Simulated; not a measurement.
# Cs2Cl3Ag2, r2SCAN: a self-consistent calculation at fixed positions

Program: an electronic-structure code (development build), plane waves with its own PAW datasets. The cell is a crystal's, with a point defect. It was generated, and needn't be a real material.

## Input

Lengths are in Å, energies in eV and positions fractional. Keys for the starting density, mixing and convergence are left out.

```yaml
crystal:
  lattice:
    - [4.405219, 0.009782, 0.009848]
    - [2.181139, -9.700175, 0.017317]
    - [-0.012801, 0.007339, -5.726875]
  atoms:
    - { symbol: Cs, position: [0.517147, 0.851235, 0.751264] }
    - { symbol: Cs, position: [0.360966, 0.175022, 0.244952] }
    - { symbol: Cl, position: [0.222795, 0.542743, 0.74406] }
    - { symbol: Ag, position: [0.767006, 0.394919, 0.72772] }
    - { symbol: Ag, position: [0.238746, 0.601539, 0.235822] }
    - { symbol: Cl, position: [0.958696, 0.147211, 0.706055] }
    - { symbol: Cl, position: [0.070817, 0.853799, 0.241604] }
kpoints:
  mp_grid: { grid: [4, 2, 3], shift: [0.0, 0.5, 0.0] }
magnetization:
  spin_polarized: false
scf:
  occupations: { method: gaussian, width: 0.0186 }
  lower_state_search: "off"
hamiltonian:
  pseudopotentials: { kind: paw }
  xc: r2scan
total_charge: -1
basis:
  ecutwfc: 500
```

## Result

- Free energy: -29831.0375 eV per cell, -4261.5768 eV per atom (its zero depends on the PAW datasets)
- Energy extrapolated to zero smearing: -29831.0375 eV per cell
- Valence electrons: 78
- k-points at the start of the run: 12
- Spin: not polarised

Electrons near each atom are the smooth valence density's integral over a sphere (radii in Å: Cs 1.40, Cl 1.28, Ag 1.40). The spheres may overlap, only waves up to 11 Å⁻¹ are summed, and the values aren't ionic charges.

| Atom | Electrons |
|---|---|
| Cs 1 | 6.70 |
| Cs 2 | 6.71 |
| Cl 3 | 6.23 |
| Ag 4 | 17.99 |
| Ag 5 | 17.96 |
| Cl 6 | 6.29 |
| Cl 7 | 6.27 |

Long-wave Fourier components of the smooth valence density, as its integral over the cell times exp(-iG·r), in electrons:

| h k l | d, Å | Re | Im |
|---|---|---|---|
| 0 1 0 | 9.705 | -19.3 | 0.76 |
| 0 0 1 | 5.727 | -2.12 | 5.27 |
| 0 1 -1 | 4.938 | -16.8 | 7.68 |
| 0 1 1 | 4.927 | 17.1 | -0.67 |
| 0 2 0 | 4.853 | 5.70 | -1.73 |
| 1 0 0 | 4.300 | 4.89 | -9.20 |
| 1 1 0 | 4.292 | 17.2 | 1.45 |
| 0 2 -1 | 3.707 | 23.9 | -6.01 |
| 0 2 1 | 3.697 | -24.0 | 2.56 |
| 1 -1 0 | 3.649 | -18.9 | 4.01 |
| 1 2 0 | 3.634 | -27.8 | -4.35 |
| 1 0 -1 | 3.445 | 28.2 | -3.51 |
| 1 1 -1 | 3.442 | -28.3 | 2.61 |
| 1 0 1 | 3.432 | -30.4 | -3.42 |

This state isn't known to be the ground state.
